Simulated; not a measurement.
# W2C2, PBEsol +U: a self-consistent calculation at fixed positions

Program: an electronic-structure code (development build), plane waves with its own PAW datasets. The cell matches entry 2102259 of the Crystallography Open Database, at 0.998 times its volume per atom.

## Input

Lengths are in Å, energies in eV and positions fractional. Keys for the starting density, mixing and convergence are left out.

```yaml
crystal:
  lattice:
    - [2.89584307, 0.0, 2.82797956]
    - [-1.44792154, 2.50787166, 0.0]
    - [2.89584307, 0.0, -2.82797956]
  atoms:
    - { symbol: W, position: [0.0, 0.0, 0.0] }
    - { symbol: W, position: [0.5, 0.0, 0.5] }
    - { symbol: C, position: [0.083335, 0.33333, 0.583335] }
    - { symbol: C, position: [0.583335, 0.33333, 0.083335] }
kpoints:
  mp_grid: { grid: [5, 7, 5], shift: [0.5, 0.0, 0.5] }
magnetization:
  spin_polarized: true
scf:
  occupations: { method: fermi_dirac, width: 0.1298 }
hamiltonian:
  pseudopotentials: { kind: paw }
  xc: pbesol
  hubbard:
    projectors: all-electron-ortho-atomic
    sites: [{ species: W, l: d, u_eff: 1.28 }]
basis:
  ecutwfc: 420
```

## Result

- Free energy: -21004.3064 eV per cell, -5251.0766 eV per atom (its zero depends on the PAW datasets)
- Energy extrapolated to zero smearing: -21004.2903 eV per cell
- Valence electrons: 36
- k-points at the start of the run: 54
- Spin: collinear, with every site's spin moment under 0.01 μB

Electrons near each atom are the smooth valence density's integral over a sphere (radii in Å: W 1.40, C 1.06). The spheres may overlap, only waves up to 11 Å⁻¹ are summed, and the values aren't ionic charges.

| Atom | Electrons |
|---|---|
| W 1 | 13.04 |
| W 2 | 13.04 |
| C 3 | 4.10 |
| C 4 | 4.10 |

Long-wave Fourier components of the smooth valence density, as its integral over the cell times exp(-iG·r), in electrons:

| h k l | d, Å | Re | Im |
|---|---|---|---|
| 1 0 -1 | 2.828 | 9.21 | 0.00 |
| 1 0 1 | 2.508 | 9.67 | 3.21 |
| 0 1 0 | 2.508 | 9.66 | -3.21 |
| 1 -1 1 | 2.508 | 9.66 | -3.21 |
| 0 0 2 | 1.876 | 7.76 | -1.81 |
| 2 0 0 | 1.876 | 7.76 | -1.81 |
| 1 -1 -1 | 1.876 | 7.75 | -1.81 |
| 0 1 -2 | 1.876 | 7.76 | -1.81 |
| 1 1 -1 | 1.876 | 7.75 | 1.81 |
| 2 -1 0 | 1.876 | 7.76 | 1.81 |
| 1 1 1 | 1.448 | 4.04 | 0.00 |
| 2 -1 2 | 1.448 | 4.04 | 0.00 |
| 1 -2 1 | 1.448 | 4.04 | 0.00 |
| 2 0 -2 | 1.414 | 3.66 | 0.00 |

This state isn't known to be the ground state.
